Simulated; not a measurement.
# Zn2C2O6, PBE: a self-consistent calculation at fixed positions

Program: an electronic-structure code (development build), plane waves with its own PAW datasets. The cell is strained, with displaced atoms. It was generated, and needn't be a real material.

## Input

Lengths are in Å, energies in eV and positions fractional. Keys for the starting density, mixing and convergence are left out.

```yaml
crystal:
  lattice:
    - [4.601744, 0.006887, 0.003475]
    - [-2.294907, 3.979797, -0.028397]
    - [-2.295144, 1.291167, 4.971427]
  atoms:
    - { symbol: Zn, position: [0.985184, 0.990721, 0.985865] }
    - { symbol: Zn, position: [0.486894, 0.490607, 0.501315] }
    - { symbol: C, position: [0.253825, 0.743655, 0.748832] }
    - { symbol: C, position: [0.750106, 0.24926, 0.247617] }
    - { symbol: O, position: [0.520041, 0.755789, 0.730222] }
    - { symbol: O, position: [0.247519, 0.03384, 0.756447] }
    - { symbol: O, position: [0.961881, 0.455342, 0.758549] }
    - { symbol: O, position: [0.480884, 0.259176, 0.261563] }
    - { symbol: O, position: [0.74702, 0.997916, 0.249797] }
    - { symbol: O, position: [0.022329, 0.529697, 0.253227] }
kpoints:
  mp_grid: { grid: [5, 5, 4], shift: [0.0, 0.0, 0.5] }
magnetization:
  spin_polarized: false
scf:
  occupations: { method: fermi_dirac }
  lower_state_search: "off"
hamiltonian:
  pseudopotentials: { kind: paw }
  xc: pbe
basis:
  ecutwfc: 420
```

## Result

- Free energy: -10542.5461 eV per cell, -1054.2546 eV per atom (its zero depends on the PAW datasets)
- Energy extrapolated to zero smearing: -10542.5461 eV per cell
- Valence electrons: 68
- k-points at the start of the run: 50
- Spin: not polarised

Electrons near each atom are the smooth valence density's integral over a sphere (radii in Å: Zn 1.40, C 1.06, O 0.95). The spheres may overlap, only waves up to 11 Å⁻¹ are summed, and the values aren't ionic charges.

| Atom | Electrons |
|---|---|
| Zn 1 | 11.49 |
| Zn 2 | 11.57 |
| C 3 | 5.65 |
| C 4 | 6.66 |
| O 5 | 6.07 |
| O 6 | 5.91 |
| O 7 | 5.92 |
| O 8 | 6.00 |
| O 9 | 6.22 |
| O 10 | 6.04 |

Long-wave Fourier components of the smooth valence density, as the integral over the cell of the density times exp(-iG·r), in electrons:

| h k l | d, Å | Re | Im |
|---|---|---|---|
| 0 0 1 | 4.982 | -0.68 | 0.85 |
| 0 1 0 | 3.861 | -0.05 | -1.53 |
| 1 0 0 | 3.850 | -0.18 | 0.60 |
| 1 -1 -1 | 3.838 | 0.30 | -2.00 |
| 1 0 -1 | 3.527 | 7.82 | 0.68 |
| 1 -1 0 | 3.524 | 6.04 | 0.79 |
| 0 1 1 | 3.495 | 7.03 | 1.72 |
| 0 1 -1 | 2.743 | 25.0 | -0.37 |
| 1 0 1 | 2.720 | 26.0 | 1.97 |
| 1 -1 -2 | 2.713 | 23.6 | -0.57 |
| 0 0 2 | 2.491 | -11.4 | 1.63 |
| 1 -1 1 | 2.399 | -0.63 | 1.08 |
| 1 0 -2 | 2.398 | -0.41 | -2.74 |
| 0 1 2 | 2.376 | 1.32 | 2.27 |

This state isn't known to be the ground state.
